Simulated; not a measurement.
# Sn2Se8Cu4Au2Ni, r2SCAN: a self-consistent calculation at fixed positions

Program: an electronic-structure code (development build), plane waves with its own PAW datasets. The cell is a crystal's, with a point defect. It was generated, and needn't be a real material.

## Input

Lengths are in Å, energies in eV and positions fractional. Keys for the starting density, mixing and convergence are left out.

```yaml
crystal:
  lattice:
    - [-2.769314, 2.842141, 5.482358]
    - [5.566893, 0.031497, -0.001621]
    - [2.832307, 8.65978, -5.517659]
  atoms:
    - { symbol: Sn, position: [0.230606, 0.507115, 0.240399] }
    - { symbol: Sn, position: [0.752196, 0.507655, 0.757061] }
    - { symbol: Se, position: [0.196349, 0.604839, 0.433621] }
    - { symbol: Se, position: [0.696, 0.656141, 0.955021] }
    - { symbol: Se, position: [0.326496, 0.900721, 0.053881] }
    - { symbol: Se, position: [0.825773, 0.893887, 0.549258] }
    - { symbol: Se, position: [0.43065, 0.124529, 0.684136] }
    - { symbol: Se, position: [0.930883, 0.120281, 0.189819] }
    - { symbol: Se, position: [0.06791, 0.363055, 0.815652] }
    - { symbol: Se, position: [0.562633, 0.374489, 0.300308] }
    - { symbol: Cu, position: [0.13658, 0.250095, 0.614463], spin: 1.0 }
    - { symbol: Cu, position: [0.614127, 0.244349, 0.127275], spin: 1.0 }
    - { symbol: Cu, position: [0.3681, 0.754679, 0.873595], spin: 1.0 }
    - { symbol: Cu, position: [0.857504, 0.732491, 0.366622], spin: 1.0 }
    - { symbol: Au, position: [0.023791, 0.010704, 0.008722] }
    - { symbol: Au, position: [0.491682, 0.992612, 0.507622] }
    - { symbol: Ni, position: [0.608309, 0.792133, 0.089115], spin: 2.0 }
kpoints:
  mp_grid: { grid: [3, 4, 2], shift: [0.0, 0.5, 0.5] }
magnetization:
  spin_polarized: true
scf:
  occupations: { method: fermi_dirac }
hamiltonian:
  pseudopotentials: { kind: paw }
  xc: r2scan
basis:
  ecutwfc: 500
```

## Result

- Free energy: -114599.4600 eV per cell, -6741.1447 eV per atom (its zero depends on the PAW datasets)
- Energy extrapolated to zero smearing: -114599.3405 eV per cell
- Valence electrons: 288
- k-points at the start of the run: 12
- Spin: collinear, with every site's spin moment under 0.01 μB

Electrons near each atom are the smooth valence density's integral over a sphere (radii in Å: Sn 1.40, Se 1.40, Cu 1.40, Au 1.40, Ni 1.38). The spheres may overlap, only waves up to 11 Å⁻¹ are summed, and the values aren't ionic charges.

| Atom | Electrons |
|---|---|
| Sn 1 | 12.55 |
| Sn 2 | 12.30 |
| Se 3 | 15.34 |
| Se 4 | 15.64 |
| Se 5 | 15.65 |
| Se 6 | 15.19 |
| Se 7 | 15.34 |
| Se 8 | 15.40 |
| Se 9 | 15.25 |
| Se 10 | 15.26 |
| Cu 11 | 18.71 |
| Cu 12 | 18.83 |
| Cu 13 | 18.67 |
| Cu 14 | 18.59 |
| Au 15 | 18.28 |
| Au 16 | 18.06 |
| Ni 17 | 18.27 |

Long-wave Fourier components of the smooth valence density, as its integral over the cell times exp(-iG·r), in electrons:

| h k l | d, Å | Re | Im |
|---|---|---|---|
| 0 0 1 | 10.215 | 17.1 | -14.1 |
| 1 0 0 | 6.158 | -14.5 | 5.78 |
| 1 0 -1 | 5.490 | -36.6 | 2.76 |
| 0 0 2 | 5.107 | 19.2 | -18.4 |
| 1 0 1 | 5.081 | 9.23 | 14.2 |
| 1 -1 -1 | 4.966 | 6.23 | 13.5 |
| 0 1 0 | 4.964 | 17.3 | 13.2 |
| 0 1 1 | 4.902 | 14.6 | 16.4 |
| 1 -1 0 | 4.863 | 9.06 | 14.9 |
| 1 -1 -2 | 4.153 | -0.56 | 18.6 |
| 0 1 -1 | 4.127 | -1.77 | 13.0 |
| 1 0 -2 | 4.112 | -12.2 | -14.5 |
| 0 1 2 | 4.022 | -0.24 | -1.83 |
| 1 -1 1 | 3.978 | -4.15 | 2.51 |

This state isn't known to be the ground state.
